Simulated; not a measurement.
# PrC2, PBE: a self-consistent calculation at fixed positions

Program: an electronic-structure code (development build), plane waves with its own PAW datasets. The cell is a known structure type with other elements put in, then strained and with its atoms displaced. It was generated, and needn't be a real material.

## Input

Lengths are in Å, energies in eV and positions fractional. Keys for the starting density, mixing and convergence are left out.

```yaml
crystal:
  lattice:
    - [-0.032019, 3.960945, 0.018172]
    - [3.933581, -0.032019, -0.05041]
    - [1.992888, 1.949284, -3.234257]
  atoms:
    - { symbol: Pr, position: [0.008487, 0.98485, 0.014329] }
    - { symbol: C, position: [0.393234, 0.394215, 0.190244] }
    - { symbol: C, position: [0.596865, 0.591729, 0.806494] }
kpoints:
  mp_grid: { grid: [5, 5, 6], shift: [0.5, 0.5, 0.5] }
magnetization:
  spin_polarized: false
scf:
  occupations: { method: fermi_dirac }
  lower_state_search: "off"
hamiltonian:
  pseudopotentials: { kind: paw }
  xc: pbe
basis:
  ecutwfc: 420
```

## Result

- Free energy: -7436.2296 eV per cell, -2478.7432 eV per atom (its zero depends on the PAW datasets)
- Energy extrapolated to zero smearing: -7436.0285 eV per cell
- Valence electrons: 21
- k-points at the start of the run: 75
- Spin: not polarised

Electrons near each atom are the smooth valence density's integral over a sphere (radii in Å: Pr 1.40, C 1.06). The spheres may overlap, only waves up to 11 Å⁻¹ are summed, and the values aren't ionic charges.

| Atom | Electrons |
|---|---|
| Pr 1 | 10.35 |
| C 2 | 4.31 |
| C 3 | 4.32 |

Long-wave Fourier components of the smooth valence density, as its integral over the cell times exp(-iG·r), in electrons:

| h k l | d, Å | Re | Im |
|---|---|---|---|
| 0 1 1 | 3.394 | 2.11 | -0.21 |
| 1 0 0 | 3.386 | 2.27 | -0.49 |
| 1 0 1 | 3.359 | 1.94 | -1.12 |
| 0 1 0 | 3.317 | 2.10 | 0.42 |
| 0 0 1 | 3.217 | 7.65 | -0.53 |
| 1 -1 0 | 2.813 | 9.57 | -0.81 |
| 1 1 1 | 2.768 | 9.36 | 0.14 |
| 1 -1 -1 | 2.144 | 3.91 | -0.20 |
| 1 1 2 | 2.111 | 3.93 | -0.28 |
| 1 -1 1 | 2.092 | 3.72 | -0.66 |
| 1 1 0 | 2.086 | 3.57 | 0.17 |
| 2 0 1 | 1.980 | 4.73 | -0.28 |
| 0 2 1 | 1.966 | 4.67 | 0.47 |
| 0 1 2 | 1.904 | 2.45 | -0.14 |

This state isn't known to be the ground state.
